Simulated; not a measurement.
# Ba2F2Zn2Sb2, PBE with spin-orbit coupling: a self-consistent calculation at fixed positions

Program: an electronic-structure code (development build), plane waves with its own PAW datasets. The cell is strained, with displaced atoms. It was generated, and needn't be a real material.

## Input

Lengths are in Å, energies in eV and positions fractional. Keys for the starting density, mixing and convergence are left out.

```yaml
crystal:
  lattice:
    - [4.444002, -0.006247, 0.001918]
    - [-0.006247, 4.427671, 0.001671]
    - [0.004225, 0.003682, 9.757439]
  atoms:
    - { symbol: Ba, position: [0.725707, 0.763202, 0.352913] }
    - { symbol: Ba, position: [0.26442, 0.240716, 0.653071] }
    - { symbol: F, position: [0.249621, 0.739022, 0.496481] }
    - { symbol: F, position: [0.767931, 0.256988, 0.491903] }
    - { symbol: Zn, position: [0.26119, 0.73809, 0.004144] }
    - { symbol: Zn, position: [0.757062, 0.247917, 0.997889] }
    - { symbol: Sb, position: [0.245223, 0.218392, 0.173537] }
    - { symbol: Sb, position: [0.761211, 0.759353, 0.825909] }
kpoints:
  mp_grid: { grid: [4, 4, 2], shift: [0.0, 0.5, 0.5] }
magnetization:
  noncollinear: true
  spin_orbit: true
scf:
  occupations: { method: cold, width: 0.0542 }
hamiltonian:
  pseudopotentials: { kind: paw_fr }
  xc: pbe
basis:
  ecutwfc: 420
```

## Result

- Free energy: -33146.0962 eV per cell, -4143.2620 eV per atom (its zero depends on the PAW datasets)
- Energy extrapolated to zero smearing: -33146.0962 eV per cell
- Valence electrons: 88
- k-points at the start of the run: 16
- Spin: spinor wavefunctions, with every site's spin moment under 0.01 μB

Electrons near each atom are the smooth valence density's integral over a sphere (radii in Å: Ba 1.40, F 0.96, Zn 1.40, Sb 1.40). The spheres may overlap, only waves up to 11 Å⁻¹ are summed, and the values aren't ionic charges.

| Atom | Electrons |
|---|---|
| Ba 1 | 7.38 |
| Ba 2 | 7.35 |
| F 3 | 6.70 |
| F 4 | 6.70 |
| Zn 5 | 11.14 |
| Zn 6 | 11.13 |
| Sb 7 | 13.22 |
| Sb 8 | 13.22 |

Long-wave Fourier components of the smooth valence density, as its integral over the cell times exp(-iG·r), in electrons:

| h k l | d, Å | Re | Im |
|---|---|---|---|
| 0 0 1 | 9.757 | 12.0 | -0.44 |
| 0 0 2 | 4.879 | 15.6 | 0.80 |
| 1 0 0 | 4.444 | 0.23 | -0.08 |
| 0 1 0 | 4.428 | 2.44 | 0.18 |
| 1 0 1 | 4.046 | -11.0 | 0.51 |
| 1 0 -1 | 4.043 | 11.6 | -0.77 |
| 0 1 1 | 4.033 | -9.67 | -1.55 |
| 0 1 -1 | 4.031 | 11.6 | 1.28 |
| 1 0 2 | 3.287 | -24.0 | 0.38 |
| 1 0 -2 | 3.284 | 24.4 | 0.02 |
| 0 1 2 | 3.280 | -24.8 | -0.89 |
| 0 1 -2 | 3.277 | 19.2 | 1.10 |
| 0 0 3 | 3.252 | -5.25 | -2.14 |
| 1 -1 0 | 3.141 | -2.80 | 1.17 |

This state isn't known to be the ground state.
